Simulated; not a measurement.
# WCs3F6, PBE +U: a self-consistent calculation at fixed positions

Program: an electronic-structure code (development build), plane waves with its own PAW datasets. The cell is a known structure type with other elements put in, at an estimated volume. It was generated, and needn't be a real material.

## Input

Lengths are in Å, energies in eV and positions fractional. Keys for the starting density, mixing and convergence are left out.

```yaml
crystal:
  lattice:
    - [0.0, 4.70877035, 4.70877035]
    - [4.70877035, 0.0, 4.70877035]
    - [4.70877035, 4.70877035, 0.0]
  atoms:
    - { symbol: W, position: [0.0, 0.0, 0.0], spin: -0.2 }
    - { symbol: Cs, position: [0.25, 0.25, 0.25], spin: 0.6 }
    - { symbol: Cs, position: [0.75, 0.75, 0.75], spin: 0.6 }
    - { symbol: Cs, position: [0.5, 0.5, 0.5], spin: 0.6 }
    - { symbol: F, position: [0.7971, 0.2029, 0.2029], spin: 0.6 }
    - { symbol: F, position: [0.2029, 0.7971, 0.2029], spin: 0.6 }
    - { symbol: F, position: [0.2029, 0.7971, 0.7971], spin: 0.6 }
    - { symbol: F, position: [0.7971, 0.2029, 0.7971], spin: 0.6 }
    - { symbol: F, position: [0.2029, 0.2029, 0.7971], spin: 0.6 }
    - { symbol: F, position: [0.7971, 0.7971, 0.2029], spin: 0.6 }
kpoints:
  mp_grid: { grid: [4, 4, 4], shift: [0.0, 0.0, 0.0] }
magnetization:
  spin_polarized: true
scf:
  occupations: { method: fermi_dirac }
hamiltonian:
  pseudopotentials: { kind: paw }
  xc: pbe
  hubbard:
    projectors: all-electron-ortho-atomic
    sites: [{ species: W, l: d, u_eff: 3.26 }, { species: F, l: p, u_eff: 0.0 }]
    v: [{ species: [W, F], l: [d, p], v: 0.21, r_cut: 2.293 }]
basis:
  ecutwfc: 420
```

## Result

- Free energy: -32251.6196 eV per cell, -3225.1620 eV per atom (its zero depends on the PAW datasets)
- Energy extrapolated to zero smearing: -32251.6177 eV per cell
- Valence electrons: 83
- k-points at the start of the run: 8
- Spin: collinear
- Total spin moment of the cell: about -3.0 μB

Electrons near each atom are the smooth valence density's integral over a sphere (radii in Å: W 1.40, Cs 1.40, F 0.96). The spheres may overlap, only waves up to 11 Å⁻¹ are summed, and the values aren't ionic charges. The spin moments are the program's own, from other spheres that don't overlap.

| Atom | Electrons | Spin moment, μB |
|---|---|---|
| W 1 | 13.75 | -1.19 |
| Cs 2 | 6.68 | -0.01 |
| Cs 3 | 6.68 | -0.01 |
| Cs 4 | 6.75 | -0.01 |
| F 5 | 6.79 | -0.05 |
| F 6 | 6.79 | -0.05 |
| F 7 | 6.79 | -0.05 |
| F 8 | 6.79 | -0.05 |
| F 9 | 6.79 | -0.05 |
| F 10 | 6.79 | -0.05 |

Long-wave Fourier components of the smooth valence density, as its integral over the cell times exp(-iG·r), in electrons:

| h k l | d, Å | Re | Im |
|---|---|---|---|
| 0 0 1 | 5.437 | 16.5 | 0.00 |
| 0 1 0 | 5.437 | 16.5 | 0.00 |
| 1 0 0 | 5.437 | 16.5 | 0.00 |
| 1 1 1 | 5.437 | 16.5 | 0.00 |
| 0 1 1 | 4.709 | 20.1 | 0.00 |
| 1 0 1 | 4.709 | 20.1 | 0.00 |
| 1 1 0 | 4.709 | 20.1 | 0.00 |
| 0 1 -1 | 3.330 | 11.3 | 0.00 |
| 1 0 -1 | 3.330 | 11.3 | 0.00 |
| 1 1 2 | 3.330 | 11.3 | 0.00 |
| 1 2 1 | 3.330 | 11.3 | 0.00 |
| 1 -1 0 | 3.330 | 11.3 | 0.00 |
| 2 1 1 | 3.330 | 11.3 | 0.00 |
| 0 1 2 | 2.840 | 2.18 | 0.00 |

This state isn't known to be the ground state.
